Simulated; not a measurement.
# CNFH4, a composed functional: a self-consistent calculation at fixed positions

Program: an electronic-structure code (development build), plane waves with its own PAW datasets. The system is an isolated atom, molecule or cluster in a periodic box.

## Input

Lengths are in Å, energies in eV and positions fractional. Keys for the starting density, mixing and convergence are left out.

```yaml
crystal:
  lattice:
    - [13.601492, 0.0, 0.0]
    - [0.0, 14.556245, 0.0]
    - [0.0, 0.0, 14.320064]
  atoms:
    - { symbol: C, position: [0.512570662, 0.458590908, 0.519539894] }
    - { symbol: "N", position: [0.483714992, 0.546996401, 0.473689958] }
    - { symbol: F, position: [0.432801209, 0.404413518, 0.524951237] }
    - { symbol: H, position: [0.567198791, 0.42405974, 0.480922675] }
    - { symbol: H, position: [0.53715761, 0.472019137, 0.588916506] }
    - { symbol: H, position: [0.515080866, 0.546361502, 0.411083494] }
    - { symbol: H, position: [0.520920065, 0.595586482, 0.512691556] }
kpoints:
  mp_grid: { grid: [1, 1, 1], shift: [0.0, 0.0, 0.0] }
magnetization:
  spin_polarized: false
scf:
  occupations: { method: fermi_dirac }
  lower_state_search: "off"
hamiltonian:
  pseudopotentials: { kind: paw }
  xc:
    exchange: { pbe: { weight: 1.0, kappa: 0.876, mu: 0.1281 } }
    correlation: { pbe: { weight: 1.0, beta: 0.0769 } }
basis:
  ecutwfc: 420
```

## Result

- Free energy: -1484.7648 eV per cell, -212.1093 eV per atom (its zero depends on the PAW datasets)
- Energy extrapolated to zero smearing: -1484.7648 eV per cell
- Valence electrons: 20
- k-points at the start of the run: 1
- Spin: not polarised

Electrons near each atom are the smooth valence density's integral over a sphere (radii in Å: C 1.06, N 1.02, F 0.96, H 0.66). The spheres may overlap, only waves up to 11 Å⁻¹ are summed, and the values aren't ionic charges.

| Atom | Electrons |
|---|---|
| C 1 | 5.09 |
| N 2 | 5.43 |
| F 3 | 6.86 |
| H 4 | 0.94 |
| H 5 | 0.92 |
| H 6 | 1.01 |
| H 7 | 0.93 |

Long-wave Fourier components of the smooth valence density, as its integral over the cell times exp(-iG·r), in electrons:

| h k l | d, Å | Re | Im |
|---|---|---|---|
| 0 1 0 | 14.556 | -17.7 | -3.34 |
| 0 0 1 | 14.320 | -19.2 | 0.72 |
| 1 0 0 | 13.601 | -18.8 | -2.42 |
| 0 1 1 | 10.208 | 18.1 | 2.71 |
| 0 1 -1 | 10.208 | 15.9 | 3.81 |
| 1 1 0 | 9.938 | 15.5 | 4.84 |
| 1 -1 0 | 9.938 | 17.9 | -0.99 |
| 1 0 1 | 9.862 | 18.3 | 1.77 |
| 1 0 -1 | 9.862 | 17.7 | 3.00 |
| 1 1 1 | 8.165 | -16.0 | -4.55 |
| 1 1 -1 | 8.165 | -13.5 | -4.97 |
| 1 -1 1 | 8.165 | -16.4 | 1.68 |
| 1 -1 -1 | 8.165 | -18.1 | 0.21 |
| 0 2 0 | 7.278 | 11.9 | 5.19 |

This state isn't known to be the ground state.
